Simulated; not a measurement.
# N2ZrSi2O6, PBE: a self-consistent calculation at fixed positions

Program: an electronic-structure code (development build), plane waves with its own PAW datasets. The cell is a known structure type with other elements put in, then strained and with its atoms displaced. It was generated, and needn't be a real material.

## Input

Lengths are in Å, energies in eV and positions fractional. Keys for the starting density, mixing and convergence are left out.

```yaml
crystal:
  lattice:
    - [5.504868, 0.071047, -0.095011]
    - [-2.690905, 4.847597, 0.017149]
    - [-0.097834, -0.036094, 5.657424]
  atoms:
    - { symbol: "N", position: [0.320164, 0.684119, 0.268146] }
    - { symbol: "N", position: [0.659884, 0.303753, 0.733689] }
    - { symbol: Zr, position: [0.994243, 0.020166, 0.000164] }
    - { symbol: Si, position: [0.322147, 0.656468, 0.533502] }
    - { symbol: Si, position: [0.671513, 0.346481, 0.448971] }
    - { symbol: O, position: [0.180002, 0.825987, 0.206554] }
    - { symbol: O, position: [0.168812, 0.347538, 0.229501] }
    - { symbol: O, position: [0.64049, 0.817685, 0.217174] }
    - { symbol: O, position: [0.814305, 0.183338, 0.778166] }
    - { symbol: O, position: [0.790241, 0.62757, 0.790076] }
    - { symbol: O, position: [0.351969, 0.18313, 0.775926] }
kpoints:
  mp_grid: { grid: [4, 4, 3], shift: [0.5, 0.0, 0.5] }
magnetization:
  spin_polarized: false
scf:
  occupations: { method: fermi_dirac }
  lower_state_search: "off"
hamiltonian:
  pseudopotentials: { kind: paw }
  xc: pbe
basis:
  ecutwfc: 420
```

## Result

- Free energy: -9612.5594 eV per cell, -873.8690 eV per atom (its zero depends on the PAW datasets)
- Energy extrapolated to zero smearing: -9612.4605 eV per cell
- Valence electrons: 66
- k-points at the start of the run: 24
- Spin: not polarised

Electrons near each atom are the smooth valence density's integral over a sphere (radii in Å: N 1.02, Zr 1.40, Si 1.40, O 0.95). The spheres may overlap, only waves up to 11 Å⁻¹ are summed, and the values aren't ionic charges.

| Atom | Electrons |
|---|---|
| N 1 | 5.51 |
| N 2 | 5.62 |
| Zr 3 | 10.21 |
| Si 4 | 4.21 |
| Si 5 | 3.74 |
| O 6 | 5.81 |
| O 7 | 5.60 |
| O 8 | 5.58 |
| O 9 | 5.93 |
| O 10 | 5.55 |
| O 11 | 5.62 |

Long-wave Fourier components of the smooth valence density, as its integral over the cell times exp(-iG·r), in electrons:

| h k l | d, Å | Re | Im |
|---|---|---|---|
| 0 0 1 | 5.655 | 9.82 | -0.32 |
| 0 1 0 | 4.882 | 5.10 | -1.76 |
| 1 0 0 | 4.845 | 4.33 | 0.39 |
| 1 -1 0 | 4.742 | 4.39 | 1.29 |
| 1 0 -1 | 3.747 | 24.7 | 2.24 |
| 0 1 -1 | 3.717 | -6.17 | 0.35 |
| 1 -1 -1 | 3.677 | -5.08 | 0.06 |
| 0 1 1 | 3.674 | 25.1 | -0.45 |
| 1 0 1 | 3.615 | -6.17 | -0.69 |
| 1 -1 1 | 3.592 | 23.5 | 0.80 |
| 1 1 0 | 2.832 | 5.10 | -1.85 |
| 0 0 2 | 2.827 | -22.1 | 0.06 |
| 1 -2 0 | 2.771 | 4.24 | 1.40 |
| 2 -1 0 | 2.751 | 4.13 | 2.16 |

This state isn't known to be the ground state.
